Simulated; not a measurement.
# Se6Tl6B2, r2SCAN: a self-consistent calculation at fixed positions

Program: an electronic-structure code (development build), plane waves with its own PAW datasets. The cell matches entry 1511327 of the Crystallography Open Database, at 0.973 times its volume per atom.

## Input

Lengths are in Å, energies in eV and positions fractional. Keys for the starting density, mixing and convergence are left out.

```yaml
crystal:
  lattice:
    - [5.496649, 0.0, 0.0]
    - [0.0, 10.007329, 0.0]
    - [-0.896825, 0.0, 6.730318]
  atoms:
    - { symbol: Se, position: [0.6911, 0.25, 0.4512] }
    - { symbol: Se, position: [0.3089, 0.75, 0.5488] }
    - { symbol: Se, position: [0.2496, 0.0821, 0.1689] }
    - { symbol: Se, position: [0.7504, 0.5821, 0.8311] }
    - { symbol: Se, position: [0.7504, 0.9179, 0.8311] }
    - { symbol: Se, position: [0.2496, 0.4179, 0.1689] }
    - { symbol: Tl, position: [0.7322, 0.5582, 0.3327] }
    - { symbol: Tl, position: [0.2678, 0.0582, 0.6673] }
    - { symbol: Tl, position: [0.2678, 0.4418, 0.6673] }
    - { symbol: Tl, position: [0.7322, 0.9418, 0.3327] }
    - { symbol: Tl, position: [0.8088, 0.25, 0.981] }
    - { symbol: Tl, position: [0.1912, 0.75, 0.019] }
    - { symbol: B, position: [0.399, 0.25, 0.254] }
    - { symbol: B, position: [0.601, 0.75, 0.746] }
kpoints:
  mp_grid: { grid: [4, 2, 3], shift: [0.5, 0.0, 0.0] }
magnetization:
  spin_polarized: false
scf:
  occupations: { method: fermi_dirac }
  lower_state_search: "off"
hamiltonian:
  pseudopotentials: { kind: paw }
  xc: r2scan
basis:
  ecutwfc: 500
```

## Result

- Free energy: -101938.7847 eV per cell, -7281.3418 eV per atom (its zero depends on the PAW datasets)
- Energy extrapolated to zero smearing: -101938.7841 eV per cell
- Valence electrons: 180
- k-points at the start of the run: 12
- Spin: not polarised

Electrons near each atom are the smooth valence density's integral over a sphere (radii in Å: Se 1.40, Tl 1.40, B 1.15). The spheres may overlap, only waves up to 11 Å⁻¹ are summed, and the values aren't ionic charges.

| Atom | Electrons |
|---|---|
| Se 1 | 15.16 |
| Se 2 | 15.16 |
| Se 3 | 15.21 |
| Se 4 | 15.21 |
| Se 5 | 15.21 |
| Se 6 | 15.21 |
| Tl 7 | 11.17 |
| Tl 8 | 11.17 |
| Tl 9 | 11.17 |
| Tl 10 | 11.17 |
| Tl 11 | 11.17 |
| Tl 12 | 11.17 |
| B 13 | 3.09 |
| B 14 | 3.09 |

Long-wave Fourier components of the smooth valence density, as the integral over the cell of the density times exp(-iG·r), in electrons:

| h k l | d, Å | Re | Im |
|---|---|---|---|
| 0 0 1 | 6.730 | 0.46 | 0.00 |
| 0 1 1 | 5.585 | -22.1 | 0.00 |
| 0 1 -1 | 5.585 | 22.1 | 0.00 |
| 1 0 0 | 5.449 | -10.9 | 0.00 |
| 0 2 0 | 5.004 | 6.23 | 0.00 |
| 1 1 0 | 4.785 | 0.33 | 0.00 |
| 1 -1 0 | 4.785 | -0.33 | 0.00 |
| 1 0 -1 | 4.538 | 29.0 | 0.00 |
| 1 1 -1 | 4.133 | -17.5 | 0.00 |
| 1 -1 -1 | 4.133 | 17.5 | 0.00 |
| 0 2 1 | 4.016 | 6.52 | 0.00 |
| 0 2 -1 | 4.016 | 6.52 | 0.00 |
| 1 0 1 | 3.985 | 6.10 | 0.00 |
| 1 1 1 | 3.702 | -7.51 | 0.00 |

This state isn't known to be the ground state.
